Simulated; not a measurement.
# Bi2Li2F8, r2SCAN: a self-consistent calculation at fixed positions

Program: an electronic-structure code (development build), plane waves with its own PAW datasets. The cell is strained, with displaced atoms. It was generated, and needn't be a real material.

## Input

Lengths are in Å, energies in eV and positions fractional. Keys for the starting density, mixing and convergence are left out.

```yaml
crystal:
  lattice:
    - [0.022475, 5.312774, -0.011365]
    - [5.358353, 0.022475, -0.003362]
    - [2.694004, 2.679758, -5.705274]
  atoms:
    - { symbol: Bi, position: [0.955191, 0.065993, 0.985066] }
    - { symbol: Bi, position: [0.784416, 0.241805, 0.500927] }
    - { symbol: Li, position: [0.511367, 0.485751, 0.99375] }
    - { symbol: Li, position: [0.240674, 0.73955, 0.529383] }
    - { symbol: F, position: [0.287915, 0.388488, 0.673843] }
    - { symbol: F, position: [0.168114, 0.279397, 0.120067] }
    - { symbol: F, position: [0.000352, 0.873304, 0.685793] }
    - { symbol: F, position: [0.673091, 0.566033, 0.15253] }
    - { symbol: F, position: [0.417093, 0.866146, 0.82496] }
    - { symbol: F, position: [0.629691, 0.952215, 0.342435] }
    - { symbol: F, position: [0.680731, 0.268813, 0.849508] }
    - { symbol: F, position: [0.050209, 0.722492, 0.37563] }
kpoints:
  mp_grid: { grid: [4, 4, 3], shift: [0.0, 0.0, 0.5] }
magnetization:
  spin_polarized: false
scf:
  occupations: { method: fermi_dirac }
  lower_state_search: "off"
hamiltonian:
  pseudopotentials: { kind: paw }
  xc: r2scan
basis:
  ecutwfc: 500
```

## Result

- Free energy: -31718.4876 eV per cell, -2643.2073 eV per atom (its zero depends on the PAW datasets)
- Energy extrapolated to zero smearing: -31718.4876 eV per cell
- Valence electrons: 92
- k-points at the start of the run: 26
- Spin: not polarised

Electrons near each atom are the smooth valence density's integral over a sphere (radii in Å: Bi 1.40, Li 1.40, F 0.96). The spheres may overlap, only waves up to 11 Å⁻¹ are summed, and the values aren't ionic charges.

| Atom | Electrons |
|---|---|
| Bi 1 | 12.56 |
| Bi 2 | 12.28 |
| Li 3 | 4.08 |
| Li 4 | 4.88 |
| F 5 | 6.75 |
| F 6 | 6.74 |
| F 7 | 6.73 |
| F 8 | 6.70 |
| F 9 | 6.69 |
| F 10 | 6.73 |
| F 11 | 6.79 |
| F 12 | 6.71 |

Long-wave Fourier components of the smooth valence density, as the integral over the cell of the density times exp(-iG·r), in electrons:

| h k l | d, Å | Re | Im |
|---|---|---|---|
| 0 0 1 | 5.698 | 1.54 | 4.73 |
| 0 1 1 | 4.851 | 6.77 | -0.89 |
| 0 1 0 | 4.847 | 9.29 | -9.60 |
| 1 0 1 | 4.823 | 5.55 | -4.39 |
| 1 0 0 | 4.807 | 9.26 | 10.6 |
| 1 1 1 | 3.789 | -3.77 | -2.83 |
| 1 -1 0 | 3.757 | 0.26 | 6.31 |
| 1 1 2 | 3.160 | 13.6 | 1.14 |
| 1 1 0 | 3.149 | 16.4 | 4.10 |
| 1 -1 1 | 3.139 | 19.3 | -0.06 |
| 1 -1 -1 | 3.133 | 16.5 | 6.60 |
| 0 1 2 | 3.101 | -4.48 | 1.49 |
| 0 1 -1 | 3.097 | -2.68 | -10.5 |
| 1 0 2 | 3.096 | 0.47 | 1.56 |

This state isn't known to be the ground state.
